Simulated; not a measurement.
# Ge2Ti2Y2, PBE: a self-consistent calculation at fixed positions

Program: an electronic-structure code (development build), plane waves with its own PAW datasets. The cell is strained, with displaced atoms. It was generated, and needn't be a real material.

## Input

Lengths are in Å, energies in eV and positions fractional. Keys for the starting density, mixing and convergence are left out.

```yaml
crystal:
  lattice:
    - [-0.05222, 4.00997, -0.034807]
    - [3.819639, -0.05222, 0.053549]
    - [1.782815, 2.044458, -7.560005]
  atoms:
    - { symbol: Ge, position: [0.134332, 0.130458, 0.720153] }
    - { symbol: Ge, position: [0.884931, 0.862638, 0.271212] }
    - { symbol: Ti, position: [0.51063, 0.011646, 0.993985] }
    - { symbol: Ti, position: [0.018405, 0.523323, 0.992768] }
    - { symbol: "Y", position: [0.339058, 0.329271, 0.329572] }
    - { symbol: "Y", position: [0.669066, 0.670962, 0.643614] }
kpoints:
  mp_grid: { grid: [5, 5, 3], shift: [0.5, 0.5, 0.0] }
magnetization:
  spin_polarized: false
scf:
  occupations: { method: fermi_dirac }
  lower_state_search: "off"
hamiltonian:
  pseudopotentials: { kind: paw }
  xc: pbe
basis:
  ecutwfc: 420
```

## Result

- Free energy: -21290.0588 eV per cell, -3548.3431 eV per atom (its zero depends on the PAW datasets)
- Energy extrapolated to zero smearing: -21289.9275 eV per cell
- Valence electrons: 74
- k-points at the start of the run: 38
- Spin: not polarised

Electrons near each atom are the smooth valence density's integral over a sphere (radii in Å: Ge 1.40, Ti 1.40, Y 1.40). The spheres may overlap, only waves up to 11 Å⁻¹ are summed, and the values aren't ionic charges.

| Atom | Electrons |
|---|---|
| Ge 1 | 13.25 |
| Ge 2 | 13.29 |
| Ti 3 | 10.91 |
| Ti 4 | 10.93 |
| Y 5 | 9.07 |
| Y 6 | 9.03 |

Long-wave Fourier components of the smooth valence density, as its integral over the cell times exp(-iG·r), in electrons:

| h k l | d, Å | Re | Im |
|---|---|---|---|
| 0 0 1 | 7.566 | 7.18 | -0.09 |
| 1 0 1 | 3.891 | 6.88 | -1.15 |
| 1 0 0 | 3.859 | 8.62 | -1.20 |
| 0 0 2 | 3.783 | -8.86 | -0.57 |
| 0 1 0 | 3.726 | 8.23 | 0.96 |
| 0 1 1 | 3.678 | 7.45 | 0.72 |
| 1 0 2 | 3.164 | -7.06 | 1.45 |
| 1 0 -1 | 3.113 | -5.24 | -0.21 |
| 0 1 -1 | 3.084 | -5.84 | -0.22 |
| 0 1 2 | 3.005 | -6.53 | 0.91 |
| 1 -1 0 | 2.802 | 14.5 | -2.03 |
| 1 1 1 | 2.729 | 14.3 | 2.44 |
| 1 -1 1 | 2.655 | -22.2 | -0.89 |
| 1 -1 -1 | 2.601 | -19.2 | 1.00 |

This state isn't known to be the ground state.
